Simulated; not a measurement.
# Ti2P4, PBEsol with spin-orbit coupling: a self-consistent calculation at fixed positions

Program: an electronic-structure code (development build), plane waves with its own PAW datasets. The cell is a known structure type with other elements put in, at an estimated volume. It was generated, and needn't be a real material.

## Input

Lengths are in Å, energies in eV and positions fractional. Keys for the starting density, mixing and convergence are left out.

```yaml
crystal:
  lattice:
    - [3.23943254, 2.85806512, 0.0]
    - [3.23943254, -2.85806512, 0.0]
    - [2.83363672, 0.0, -4.98405478]
  atoms:
    - { symbol: Ti, position: [0.5, 0.0, 0.0], spin: 1, spin_axis: [0.49425, 0.0, -0.86932] }
    - { symbol: Ti, position: [0.0, 0.5, 0.5], spin: -1, spin_axis: [0.49425, 0.0, -0.86932] }
    - { symbol: P, position: [0.3148, 0.0842, 0.6639] }
    - { symbol: P, position: [0.9158, 0.6852, 0.8361] }
    - { symbol: P, position: [0.6852, 0.9158, 0.3361] }
    - { symbol: P, position: [0.0842, 0.3148, 0.1639] }
kpoints:
  mp_grid: { grid: [5, 5, 4], shift: [0.0, 0.0, 0.0] }
magnetization:
  noncollinear: true
  spin_orbit: true
scf:
  occupations: { method: methfessel_paxton, width: 0.0827 }
hamiltonian:
  pseudopotentials: { kind: paw_fr }
  xc: pbesol
basis:
  ecutwfc: 420
```

## Result

- Free energy: -7906.7419 eV per cell, -1317.7903 eV per atom (its zero depends on the PAW datasets)
- Energy extrapolated to zero smearing: -7906.7410 eV per cell
- Valence electrons: 44
- k-points at the start of the run: 33
- Spin: spinor wavefunctions, with every site's spin moment under 0.01 μB

Electrons near each atom are the smooth valence density's integral over a sphere (radii in Å: Ti 1.40, P 1.39). The spheres may overlap, only waves up to 11 Å⁻¹ are summed, and the values aren't ionic charges.

| Atom | Electrons |
|---|---|
| Ti 1 | 11.60 |
| Ti 2 | 11.60 |
| P 3 | 5.04 |
| P 4 | 5.04 |
| P 5 | 5.04 |
| P 6 | 5.04 |

Long-wave Fourier components of the smooth valence density, as its integral over the cell times exp(-iG·r), in electrons:

| h k l | d, Å | Re | Im |
|---|---|---|---|
| 0 1 0 | 4.012 | 2.64 | 0.00 |
| 1 0 0 | 4.012 | 2.64 | 0.00 |
| 0 1 1 | 3.858 | 12.0 | 0.00 |
| 1 0 1 | 3.858 | -12.0 | 0.00 |
| 1 -1 0 | 2.858 | -13.1 | 0.00 |
| 1 1 0 | 2.816 | -19.2 | 0.00 |
| 0 1 -1 | 2.696 | 12.7 | 0.00 |
| 1 0 -1 | 2.696 | -12.7 | 0.00 |
| 1 1 2 | 2.615 | -13.6 | 0.00 |
| 0 1 2 | 2.559 | -3.42 | 0.00 |
| 1 0 2 | 2.559 | -3.42 | 0.00 |
| 0 0 2 | 2.492 | 10.2 | 0.00 |
| 1 -1 1 | 2.479 | 3.49 | 0.00 |
| 1 -1 -1 | 2.479 | -3.49 | 0.00 |

This state isn't known to be the ground state.
